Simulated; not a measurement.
# As4Si2Zn2, PBE: a self-consistent calculation at fixed positions

Program: an electronic-structure code (development build), plane waves with its own PAW datasets. The cell is a known structure type with other elements put in, at an estimated volume. It was generated, and needn't be a real material.

## Input

Lengths are in Å, energies in eV and positions fractional. Keys for the starting density, mixing and convergence are left out.

```yaml
crystal:
  lattice:
    - [0.0, 5.557557, 0.0]
    - [5.557557, 0.0, 0.0]
    - [2.778779, 2.778779, -5.464441]
  atoms:
    - { symbol: As, position: [0.375, 0.389, 0.75] }
    - { symbol: As, position: [0.611, 0.125, 0.25] }
    - { symbol: As, position: [0.875, 0.861, 0.75] }
    - { symbol: As, position: [0.139, 0.625, 0.25] }
    - { symbol: Si, position: [0.5, 0.5, 0.0] }
    - { symbol: Si, position: [0.25, 0.75, 0.5] }
    - { symbol: Zn, position: [0.0, 0.0, 0.0] }
    - { symbol: Zn, position: [0.75, 0.25, 0.5] }
kpoints:
  mp_grid: { grid: [4, 4, 4], shift: [0.0, 0.0, 0.5] }
magnetization:
  spin_polarized: false
scf:
  occupations: { method: gaussian, width: 0.1377 }
  lower_state_search: "off"
hamiltonian:
  pseudopotentials: { kind: paw }
  xc: pbe
basis:
  ecutwfc: 420
```

## Result

- Free energy: -27335.7223 eV per cell, -3416.9653 eV per atom (its zero depends on the PAW datasets)
- Energy extrapolated to zero smearing: -27335.7223 eV per cell
- Valence electrons: 92
- k-points at the start of the run: 11
- Spin: not polarised

Electrons near each atom are the smooth valence density's integral over a sphere (radii in Å: As 1.40, Si 1.40, Zn 1.40). The spheres may overlap, only waves up to 11 Å⁻¹ are summed, and the values aren't ionic charges.

| Atom | Electrons |
|---|---|
| As 1 | 14.32 |
| As 2 | 14.32 |
| As 3 | 14.32 |
| As 4 | 14.32 |
| Si 5 | 3.55 |
| Si 6 | 3.55 |
| Zn 7 | 11.44 |
| Zn 8 | 11.44 |

Long-wave Fourier components of the smooth valence density, as its integral over the cell times exp(-iG·r), in electrons:

| h k l | d, Å | Re | Im |
|---|---|---|---|
| 0 1 0 | 4.954 | 6.31 | -6.31 |
| 0 1 1 | 4.954 | 6.31 | 6.31 |
| 1 0 0 | 4.954 | 6.31 | 6.31 |
| 1 0 1 | 4.954 | 6.31 | -6.31 |
| 1 1 2 | 3.190 | 19.9 | -41.8 |
| 1 -1 1 | 3.190 | 19.9 | 41.8 |
| 1 -1 -1 | 3.190 | 19.9 | -41.8 |
| 1 1 0 | 3.190 | 19.9 | 41.8 |
| 0 1 2 | 3.047 | 8.74 | -8.74 |
| 1 0 2 | 3.047 | 8.74 | 8.74 |
| 0 1 -1 | 3.047 | 8.74 | 8.74 |
| 1 0 -1 | 3.047 | 8.74 | -8.74 |
| 0 2 1 | 2.779 | -20.2 | 0.00 |
| 2 0 1 | 2.779 | -20.2 | 0.00 |

This state isn't known to be the ground state.
